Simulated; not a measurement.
# AlB2Fe2, PBE: a self-consistent calculation at fixed positions

Program: an electronic-structure code (development build), plane waves with its own PAW datasets. The cell is strained, with displaced atoms. It was generated, and needn't be a real material.

## Input

Lengths are in Å, energies in eV and positions fractional. Keys for the starting density, mixing and convergence are left out.

```yaml
crystal:
  lattice:
    - [2.716518, -0.004382, 0.009722]
    - [1.366538, -5.432895, 0.230881]
    - [-0.009563, 0.117655, -2.839116]
  atoms:
    - { symbol: Al, position: [0.070508, 0.982064, 0.982202] }
    - { symbol: B, position: [0.197274, 0.581609, 0.02174] }
    - { symbol: B, position: [0.777994, 0.457294, 0.013591] }
    - { symbol: Fe, position: [0.315803, 0.294257, 0.496802], spin: 4, spin_axis: [0.36732, 0.91195, 0.18282] }
    - { symbol: Fe, position: [0.662241, 0.711033, 0.483776], spin: 4, spin_axis: [-0.43743, 0.83644, 0.33019] }
kpoints:
  mp_grid: { grid: [7, 4, 6], shift: [0.5, 0.5, 0.5] }
magnetization:
  noncollinear: true
  spin_orbit: false
scf:
  occupations: { method: gaussian, width: 0.055 }
hamiltonian:
  pseudopotentials: { kind: paw }
  xc: pbe
basis:
  ecutwfc: 420
```

## Result

- Free energy: -9810.3154 eV per cell, -1962.0631 eV per atom (its zero depends on the PAW datasets)
- Energy extrapolated to zero smearing: -9810.3128 eV per cell
- Valence electrons: 41
- k-points at the start of the run: 84
- Spin: spinor wavefunctions
- Total spin moment of the cell: about (-0.1, 2.3, 0.7) μB

Electrons near each atom are the smooth valence density's integral over a sphere (radii in Å: Al 1.40, B 1.15, Fe 1.40). The spheres may overlap, only waves up to 11 Å⁻¹ are summed, and the values aren't ionic charges. The spin moments are the program's own, under a smooth weight round each atom that overlaps its neighbours', so an atom can show some of a neighbour's spin and they needn't add up to the total.

| Atom | Electrons | Spin moment (x, y, z), μB |
|---|---|---|
| Al 1 | 2.85 | 0.00, 0.01, 0.00 |
| B 2 | 4.19 | -0.01, 0.18, 0.05 |
| B 3 | 4.16 | -0.01, 0.17, 0.05 |
| Fe 4 | 16.58 | -0.03, 1.18, 0.34 |
| Fe 5 | 17.15 | -0.03, 1.08, 0.32 |

Long-wave Fourier components of the smooth valence density, as its integral over the cell times exp(-iG·r), in electrons:

| h k l | d, Å | Re | Im |
|---|---|---|---|
| 0 1 0 | 5.417 | -9.90 | 0.87 |
| 0 0 1 | 2.832 | -19.1 | -1.64 |
| 0 2 0 | 2.708 | -16.6 | 0.26 |
| 1 1 0 | 2.637 | -15.0 | -0.96 |
| 1 0 0 | 2.633 | -8.92 | -0.77 |
| 0 1 -1 | 2.599 | 2.58 | -0.36 |
| 0 1 1 | 2.428 | 4.25 | 0.73 |
| 1 2 0 | 2.174 | 14.5 | 0.68 |
| 1 -1 0 | 2.168 | 16.7 | 1.34 |
| 0 2 -1 | 2.044 | 16.0 | -1.58 |
| 1 1 -1 | 1.956 | 12.5 | -0.03 |
| 1 0 1 | 1.942 | 8.15 | 1.05 |
| 1 0 -1 | 1.915 | 6.93 | 0.15 |
| 1 1 1 | 1.904 | 11.1 | 1.32 |

This state isn't known to be the ground state.
